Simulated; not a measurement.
# PdPtF6, PBE: a self-consistent calculation at fixed positions

Program: an electronic-structure code (development build), plane waves with its own PAW datasets. The cell is strained, with displaced atoms. It was generated, and needn't be a real material.

## Input

Lengths are in Å, energies in eV and positions fractional. Keys for the starting density, mixing and convergence are left out.

```yaml
crystal:
  lattice:
    - [5.104161, -0.078714, -0.099107]
    - [-2.620249, 4.487195, 0.027816]
    - [-0.048429, -2.988997, 4.78948]
  atoms:
    - { symbol: Pd, position: [0.994306, 0.982489, 0.997746] }
    - { symbol: Pt, position: [0.506081, 0.008791, 0.484467] }
    - { symbol: F, position: [0.287328, 0.157017, 0.732983] }
    - { symbol: F, position: [0.591592, 0.84071, 0.729448] }
    - { symbol: F, position: [0.912393, 0.483939, 0.753559] }
    - { symbol: F, position: [0.745582, 0.848469, 0.279728] }
    - { symbol: F, position: [0.432462, 0.1498, 0.274268] }
    - { symbol: F, position: [0.117275, 0.532113, 0.245674] }
kpoints:
  mp_grid: { grid: [4, 5, 4], shift: [0.0, 0.5, 0.5] }
magnetization:
  spin_polarized: false
scf:
  occupations: { method: gaussian, width: 0.1555 }
  lower_state_search: "off"
hamiltonian:
  pseudopotentials: { kind: paw }
  xc: pbe
basis:
  ecutwfc: 420
```

## Result

- Free energy: -24338.4895 eV per cell, -3042.3112 eV per atom (its zero depends on the PAW datasets)
- Energy extrapolated to zero smearing: -24338.4139 eV per cell
- Valence electrons: 78
- k-points at the start of the run: 40
- Spin: not polarised

Electrons near each atom are the smooth valence density's integral over a sphere (radii in Å: Pd 1.40, Pt 1.40, F 0.96). The spheres may overlap, only waves up to 11 Å⁻¹ are summed, and the values aren't ionic charges.

| Atom | Electrons |
|---|---|
| Pd 1 | 16.93 |
| Pt 2 | 17.74 |
| F 3 | 6.68 |
| F 4 | 6.66 |
| F 5 | 6.68 |
| F 6 | 6.69 |
| F 7 | 6.81 |
| F 8 | 6.69 |

Long-wave Fourier components of the smooth valence density, as the integral over the cell of the density times exp(-iG·r), in electrons:

| h k l | d, Å | Re | Im |
|---|---|---|---|
| 0 0 1 | 4.772 | -2.69 | -1.00 |
| 1 -1 0 | 4.315 | -2.32 | -1.43 |
| 0 1 -1 | 4.259 | -3.42 | 3.58 |
| 1 0 0 | 4.131 | -1.86 | 1.07 |
| 1 0 -1 | 3.793 | 28.7 | -1.80 |
| 0 1 0 | 3.759 | 27.3 | 1.47 |
| 1 -1 1 | 3.751 | 26.0 | 0.93 |
| 1 -1 -1 | 2.838 | 18.1 | -2.17 |
| 0 1 -2 | 2.803 | 19.5 | -2.77 |
| 1 0 1 | 2.716 | 20.9 | 0.49 |
| 1 -2 1 | 2.598 | 5.08 | 1.27 |
| 2 -1 0 | 2.550 | 3.89 | 2.08 |
| 1 1 -1 | 2.529 | 5.33 | 1.00 |
| 1 0 -2 | 2.438 | 4.69 | 2.36 |

This state isn't known to be the ground state.
